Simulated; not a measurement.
# O2NaMn, HSE06: a self-consistent calculation at fixed positions

Program: an electronic-structure code (development build), plane waves with its own PAW datasets. The cell is strained, with displaced atoms. It was generated, and needn't be a real material.

## Input

Lengths are in Å, energies in eV and positions fractional. Keys for the starting density, mixing and convergence are left out.

```yaml
crystal:
  lattice:
    - [0.001562, 2.851373, 0.010947]
    - [2.818716, -1.424149, -0.01097]
    - [-0.559501, 1.405031, -5.30726]
  atoms:
    - { symbol: O, position: [0.256004, 0.78942, 0.206373], spin: 0.0 }
    - { symbol: O, position: [0.785709, 0.309441, 0.7967], spin: 0.0 }
    - { symbol: Na, position: [0.496839, 0.497884, 0.501186], spin: 0.0 }
    - { symbol: Mn, position: [0.02607, 0.053455, 0.014233], spin: 4.5 }
kpoints:
  mp_grid: { grid: [7, 6, 4], shift: [0, 0, 0] }
magnetization:
  spin_polarized: true
scf:
  occupations: { method: fermi_dirac }
hamiltonian:
  pseudopotentials: { kind: paw }
  xc: hse06
basis:
  ecutwfc: 420
```

## Result

- Free energy: -6521.1706 eV per cell, -1630.2927 eV per atom (its zero depends on the PAW datasets)
- Energy extrapolated to zero smearing: -6521.1706 eV per cell
- Valence electrons: 36
- k-points at the start of the run: 86
- Spin: collinear
- Total spin moment of the cell: about 4.0 μB

Electrons near each atom are the smooth valence density's integral over a sphere (radii in Å: O 0.95, Na 1.40, Mn 1.40). The spheres may overlap, only waves up to 11 Å⁻¹ are summed, and the values aren't ionic charges. The spin moments are the program's own, from other spheres that don't overlap.

| Atom | Electrons | Spin moment, μB |
|---|---|---|
| O 1 | 5.78 | 0.07 |
| O 2 | 5.72 | 0.05 |
| Na 3 | 8.59 | 0.00 |
| Mn 4 | 14.83 | 3.27 |

Long-wave Fourier components of the smooth valence density, as the integral over the cell of the density times exp(-iG·r), in electrons:

| h k l | d, Å | Re | Im |
|---|---|---|---|
| 0 0 1 | 5.314 | 8.05 | -1.09 |
| 0 1 0 | 2.804 | 2.23 | -3.14 |
| 0 0 2 | 2.657 | 8.59 | -1.65 |
| 0 1 -1 | 2.593 | 7.66 | 0.23 |
| 1 0 0 | 2.503 | 3.54 | -1.71 |
| 1 -1 1 | 2.494 | 0.46 | 0.35 |
| 1 -1 0 | 2.450 | 7.27 | 0.18 |
| 1 0 1 | 2.443 | 7.60 | -1.16 |
| 0 1 1 | 2.381 | 20.7 | -5.79 |
| 1 0 -1 | 2.120 | 19.9 | -1.22 |
| 1 -1 2 | 2.105 | 18.8 | 0.77 |
| 0 1 -2 | 2.036 | -0.71 | -0.49 |
| 1 -1 -1 | 2.027 | 0.45 | 1.59 |
| 1 0 2 | 2.015 | -1.95 | -2.00 |

This state isn't known to be the ground state.
